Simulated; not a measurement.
# CsCdCl3, r2SCAN: a self-consistent calculation at fixed positions

Program: an electronic-structure code (development build), plane waves with its own PAW datasets. The cell is strained, with displaced atoms. It was generated, and needn't be a real material.

## Input

Lengths are in Å, energies in eV and positions fractional. Keys for the starting density, mixing and convergence are left out.

```yaml
crystal:
  lattice:
    - [5.086316, 0.2246, 0.021964]
    - [0.2246, 5.270043, -0.040349]
    - [0.021964, -0.040349, 5.199459]
  atoms:
    - { symbol: Cs, position: [0.980224, 0.016178, 0.040699] }
    - { symbol: Cd, position: [0.482502, 0.510011, 0.504181] }
    - { symbol: Cl, position: [0.999228, 0.521664, 0.482937] }
    - { symbol: Cl, position: [0.524862, 0.020396, 0.542471] }
    - { symbol: Cl, position: [0.582378, 0.492469, 0.00083] }
kpoints:
  mp_grid: { grid: [4, 4, 4], shift: [0.5, 0.0, 0.5] }
magnetization:
  spin_polarized: false
scf:
  occupations: { method: fermi_dirac }
  lower_state_search: "off"
hamiltonian:
  pseudopotentials: { kind: paw }
  xc: r2scan
basis:
  ecutwfc: 500
```

## Result

- Free energy: -17213.2486 eV per cell, -3442.6497 eV per atom (its zero depends on the PAW datasets)
- Energy extrapolated to zero smearing: -17213.2486 eV per cell
- Valence electrons: 50
- k-points at the start of the run: 32
- Spin: not polarised

Electrons near each atom are the smooth valence density's integral over a sphere (radii in Å: Cs 1.40, Cd 1.40, Cl 1.28). The spheres may overlap, only waves up to 11 Å⁻¹ are summed, and the values aren't ionic charges.

| Atom | Electrons |
|---|---|
| Cs 1 | 6.70 |
| Cd 2 | 18.59 |
| Cl 3 | 6.28 |
| Cl 4 | 6.25 |
| Cl 5 | 6.26 |

Long-wave Fourier components of the smooth valence density, as its integral over the cell times exp(-iG·r), in electrons:

| h k l | d, Å | Re | Im |
|---|---|---|---|
| 0 1 0 | 5.255 | -16.7 | 0.23 |
| 0 0 1 | 5.199 | -16.6 | -0.21 |
| 1 0 0 | 5.072 | -15.8 | 2.53 |
| 1 1 0 | 3.818 | 14.7 | 0.66 |
| 0 1 -1 | 3.726 | 14.6 | -1.84 |
| 0 1 1 | 3.667 | 14.7 | -1.37 |
| 1 0 1 | 3.648 | 14.8 | 0.63 |
| 1 0 -1 | 3.613 | 14.7 | 6.67 |
| 1 -1 0 | 3.501 | 13.3 | 0.64 |
| 1 1 -1 | 3.084 | -0.04 | -2.74 |
| 1 1 1 | 3.071 | -0.54 | -4.71 |
| 1 -1 1 | 2.927 | -0.81 | -4.03 |
| 1 -1 -1 | 2.881 | -1.03 | -2.21 |
| 0 2 0 | 2.627 | 22.5 | -3.18 |

This state isn't known to be the ground state.
